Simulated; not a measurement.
# ScO2Cu, LDA: a self-consistent calculation at fixed positions

Program: an electronic-structure code (development build), plane waves with its own PAW datasets. The cell is strained, with displaced atoms. It was generated, and needn't be a real material.

## Input

Lengths are in Å, energies in eV and positions fractional. Keys for the starting density, mixing and convergence are left out.

```yaml
crystal:
  lattice:
    - [1.616547, 2.767154, 0.029325]
    - [-1.668816, 2.797331, -0.031135]
    - [-1.544287, 0.940648, 5.678371]
  atoms:
    - { symbol: Sc, position: [0.431324, 0.998064, 0.497286] }
    - { symbol: O, position: [0.144241, 0.785877, 0.333429] }
    - { symbol: O, position: [0.972296, 0.170779, 0.721626] }
    - { symbol: Cu, position: [0.956212, 0.905938, 0.043466], spin: 1, spin_axis: [1.0, 0.0, 0.0] }
kpoints:
  mp_grid: { grid: [6, 7, 3], shift: [0.0, 0.0, 0.5] }
magnetization:
  noncollinear: true
  spin_orbit: false
  spin_spiral: { q: [0.2, 0.0, 0.0] }
scf:
  occupations: { method: methfessel_paxton, width: 0.0135 }
hamiltonian:
  pseudopotentials: { kind: paw }
  xc: lda
basis:
  ecutwfc: 420
```

## Result

- Free energy: -9758.5887 eV per cell, -2439.6472 eV per atom (its zero depends on the PAW datasets)
- Energy extrapolated to zero smearing: -9758.5887 eV per cell
- Valence electrons: 42
- k-points at the start of the run: 64
- Spin: spinor wavefunctions, with every site's spin moment under 0.01 μB

Electrons near each atom are the smooth valence density's integral over a sphere (radii in Å: Sc 1.40, O 0.95, Cu 1.40). The spheres may overlap, only waves up to 11 Å⁻¹ are summed, and the values aren't ionic charges.

| Atom | Electrons |
|---|---|
| Sc 1 | 10.36 |
| O 2 | 5.85 |
| O 3 | 5.64 |
| Cu 4 | 19.16 |

Long-wave Fourier components of the smooth valence density, as its integral over the cell times exp(-iG·r), in electrons:

| h k l | d, Å | Re | Im |
|---|---|---|---|
| 0 0 1 | 5.706 | 3.96 | -4.12 |
| 0 0 2 | 2.853 | 12.0 | -4.98 |
| 0 1 1 | 2.797 | 13.8 | 3.95 |
| 1 0 0 | 2.782 | 14.9 | -1.35 |
| 1 1 0 | 2.746 | 10.2 | 6.55 |
| 0 1 0 | 2.731 | 20.3 | 8.21 |
| 1 1 1 | 2.646 | 18.7 | 9.09 |
| 1 0 -1 | 2.641 | 18.3 | 9.10 |
| 1 0 1 | 2.381 | 12.5 | 5.21 |
| 0 1 2 | 2.338 | 11.4 | 2.09 |
| 1 1 -1 | 2.333 | 3.63 | 14.0 |
| 0 1 -1 | 2.226 | -3.39 | 7.33 |
| 1 1 2 | 2.159 | 1.90 | 5.37 |
| 1 0 -2 | 2.137 | -2.47 | 7.25 |

This state isn't known to be the ground state.
